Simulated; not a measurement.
# NiSnF6, PBE: a self-consistent calculation at fixed positions

Program: an electronic-structure code (development build), plane waves with its own PAW datasets. The cell is strained, with displaced atoms. It was generated, and needn't be a real material.

## Input

Lengths are in Å, energies in eV and positions fractional. Keys for the starting density, mixing and convergence are left out.

```yaml
crystal:
  lattice:
    - [2.614782, 4.502018, -0.002231]
    - [-2.571698, 4.477143, -0.001058]
    - [-2.587103, 1.482395, 4.65091]
  atoms:
    - { symbol: Ni, position: [0.498192, 0.020708, 0.492354] }
    - { symbol: Sn, position: [0.964727, 0.026675, 0.986314] }
    - { symbol: F, position: [0.406005, 0.576439, 0.20209] }
    - { symbol: F, position: [0.012476, 0.173016, 0.261419] }
    - { symbol: F, position: [0.793341, 0.800343, 0.228344] }
    - { symbol: F, position: [0.587326, 0.424676, 0.781791] }
    - { symbol: F, position: [0.994452, 0.77898, 0.763844] }
    - { symbol: F, position: [0.178579, 0.23057, 0.72841] }
kpoints:
  mp_grid: { grid: [4, 5, 4], shift: [0.5, 0.5, 0.5] }
magnetization:
  spin_polarized: false
scf:
  occupations: { method: fermi_dirac }
  lower_state_search: "off"
hamiltonian:
  pseudopotentials: { kind: paw }
  xc: pbe
basis:
  ecutwfc: 420
```

## Result

- Free energy: -16710.9304 eV per cell, -2088.8663 eV per atom (its zero depends on the PAW datasets)
- Energy extrapolated to zero smearing: -16710.7700 eV per cell
- Valence electrons: 74
- k-points at the start of the run: 40
- Spin: not polarised

Electrons near each atom are the smooth valence density's integral over a sphere (radii in Å: Ni 1.38, Sn 1.40, F 0.96). The spheres may overlap, only waves up to 11 Å⁻¹ are summed, and the values aren't ionic charges.

| Atom | Electrons |
|---|---|
| Ni 1 | 16.54 |
| Sn 2 | 13.15 |
| F 3 | 6.66 |
| F 4 | 6.66 |
| F 5 | 6.73 |
| F 6 | 6.80 |
| F 7 | 6.63 |
| F 8 | 6.66 |

Long-wave Fourier components of the smooth valence density, as the integral over the cell of the density times exp(-iG·r), in electrons:

| h k l | d, Å | Re | Im |
|---|---|---|---|
| 0 0 1 | 4.651 | -1.77 | 0.28 |
| 1 0 0 | 4.290 | 1.05 | 1.91 |
| 1 1 0 | 4.275 | 0.37 | 3.09 |
| 0 1 1 | 4.259 | -1.86 | 0.22 |
| 1 0 -1 | 3.789 | 17.1 | 1.21 |
| 1 1 1 | 3.774 | 22.8 | 0.80 |
| 0 1 0 | 3.765 | 19.4 | -3.07 |
| 1 0 1 | 2.758 | 21.4 | 4.70 |
| 1 1 -1 | 2.755 | 25.9 | 0.45 |
| 0 1 2 | 2.751 | 24.9 | 0.24 |
| 2 1 0 | 2.603 | 5.50 | -0.12 |
| 1 -1 -1 | 2.593 | 4.27 | 4.40 |
| 1 2 1 | 2.582 | 8.06 | -3.98 |
| 1 0 -2 | 2.374 | -8.54 | -0.07 |

This state isn't known to be the ground state. Spin polarisation was switched off, and a magnetic state may lie much lower.
